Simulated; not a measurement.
# N2SbTh2, r2SCAN: a self-consistent calculation at fixed positions

Program: an electronic-structure code (development build), plane waves with its own PAW datasets. The cell is disordered. It was generated, and needn't be a real material.

## Input

Lengths are in Å, energies in eV and positions fractional. Keys for the starting density, mixing and convergence are left out.

```yaml
crystal:
  lattice:
    - [5.605668, -0.194372, 0.867326]
    - [1.29323, 4.349121, 0.817914]
    - [0.169914, 0.355946, 4.974574]
  atoms:
    - { symbol: "N", position: [0.383449, 0.277991, 0.045891] }
    - { symbol: "N", position: [0.659255, 0.307009, 0.427824] }
    - { symbol: Sb, position: [0.932198, 0.203458, 0.037843] }
    - { symbol: Th, position: [0.061675, 0.55688, 0.433407] }
    - { symbol: Th, position: [0.447967, 0.841031, 0.7415] }
kpoints:
  mp_grid: { grid: [4, 4, 4], shift: [0.0, 0.0, 0.0] }
magnetization:
  spin_polarized: false
scf:
  occupations: { method: fermi_dirac, width: 0.1112 }
  lower_state_search: "off"
hamiltonian:
  pseudopotentials: { kind: paw }
  xc: r2scan
basis:
  ecutwfc: 500
```

## Result

- Free energy: -33756.4439 eV per cell, -6751.2888 eV per atom (its zero depends on the PAW datasets)
- Energy extrapolated to zero smearing: -33756.3621 eV per cell
- Valence electrons: 49
- k-points at the start of the run: 36
- Spin: not polarised

Electrons near each atom are the smooth valence density's integral over a sphere (radii in Å: N 1.02, Sb 1.40, Th 1.40). The spheres may overlap, only waves up to 11 Å⁻¹ are summed, and the values aren't ionic charges.

| Atom | Electrons |
|---|---|
| N 1 | 4.51 |
| N 2 | 4.52 |
| Sb 3 | 13.17 |
| Th 4 | 8.52 |
| Th 5 | 8.42 |

Long-wave Fourier components of the smooth valence density, as its integral over the cell times exp(-iG·r), in electrons:

| h k l | d, Å | Re | Im |
|---|---|---|---|
| 1 0 0 | 5.420 | 5.43 | 0.26 |
| 0 0 1 | 4.790 | 4.71 | -1.58 |
| 0 1 0 | 4.333 | -1.58 | -11.3 |
| 1 1 0 | 3.860 | 3.22 | -5.39 |
| 1 0 1 | 3.831 | 6.57 | -7.28 |
| 0 1 1 | 3.625 | -0.83 | -6.82 |
| 1 1 1 | 3.525 | 10.3 | -10.0 |
| 1 0 -1 | 3.389 | 1.66 | 6.97 |
| 1 -1 0 | 3.050 | -7.35 | 6.33 |
| 0 1 -1 | 2.916 | 12.5 | -12.9 |
| 2 0 0 | 2.710 | 9.07 | 6.01 |
| 1 -1 -1 | 2.675 | 7.28 | 8.74 |
| 1 1 -1 | 2.664 | -0.55 | -3.63 |
| 2 1 0 | 2.590 | 6.57 | 3.01 |

This state isn't known to be the ground state.
